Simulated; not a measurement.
# BiN2Ce2, PBE with spin-orbit coupling: a self-consistent calculation at fixed positions

Program: an electronic-structure code (development build), plane waves with its own PAW datasets. The cell is a known structure type with other elements put in, then strained and with its atoms displaced. It was generated, and needn't be a real material.

## Input

Lengths are in Å, energies in eV and positions fractional. Keys for the starting density, mixing and convergence are left out.

```yaml
crystal:
  lattice:
    - [0.096386, 4.116888, -0.119392]
    - [4.122716, 0.096386, 0.038396]
    - [2.045385, 2.306162, -7.163647]
  atoms:
    - { symbol: Bi, position: [0.00729, 0.017971, 0.986873] }
    - { symbol: "N", position: [0.208405, 0.728375, 0.502868] }
    - { symbol: "N", position: [0.774517, 0.237276, 0.501874] }
    - { symbol: Ce, position: [0.34173, 0.310869, 0.34519], spin: 1, spin_axis: [0.26227, 0.29571, -0.91857] }
    - { symbol: Ce, position: [0.655538, 0.661364, 0.697409], spin: 1, spin_axis: [0.26227, 0.29571, -0.91857] }
kpoints:
  mp_grid: { grid: [5, 5, 3], shift: [0.0, 0.0, 0.5] }
magnetization:
  noncollinear: true
  spin_orbit: true
scf:
  occupations: { method: fermi_dirac }
hamiltonian:
  pseudopotentials: { kind: paw_fr }
  xc: pbe
basis:
  ecutwfc: 420
```

## Result

- Free energy: -26374.8938 eV per cell, -5274.9788 eV per atom (its zero depends on the PAW datasets)
- Energy extrapolated to zero smearing: -26374.8451 eV per cell
- Valence electrons: 49
- k-points at the start of the run: 75
- Spin: spinor wavefunctions, with every site's spin moment under 0.01 μB

Electrons near each atom are the smooth valence density's integral over a sphere (radii in Å: Bi 1.40, N 1.02, Ce 1.40). The spheres may overlap, only waves up to 11 Å⁻¹ are summed, and the values aren't ionic charges.

| Atom | Electrons |
|---|---|
| Bi 1 | 12.89 |
| N 2 | 4.76 |
| N 3 | 4.75 |
| Ce 4 | 9.43 |
| Ce 5 | 9.33 |

Long-wave Fourier components of the smooth valence density, as its integral over the cell times exp(-iG·r), in electrons:

| h k l | d, Å | Re | Im |
|---|---|---|---|
| 0 0 1 | 7.113 | -5.20 | 2.41 |
| 1 0 1 | 4.009 | 1.97 | 1.15 |
| 0 1 0 | 3.978 | 3.96 | -1.71 |
| 0 1 1 | 3.935 | 2.56 | 0.07 |
| 1 0 0 | 3.888 | 4.61 | -0.43 |
| 0 0 2 | 3.557 | 10.4 | 3.18 |
| 1 0 2 | 3.198 | 19.7 | -1.56 |
| 0 1 -1 | 3.141 | 18.0 | 0.58 |
| 0 1 2 | 3.079 | 17.2 | -1.28 |
| 1 0 -1 | 3.020 | 15.4 | 0.18 |
| 1 1 1 | 2.981 | 10.1 | -1.94 |
| 1 -1 0 | 2.842 | 9.04 | 0.20 |
| 1 1 2 | 2.776 | 10.3 | 1.43 |
| 1 1 0 | 2.723 | 9.27 | -0.46 |

This state isn't known to be the ground state. An open f shell has many self-consistent states, and a run often ends in a higher one.
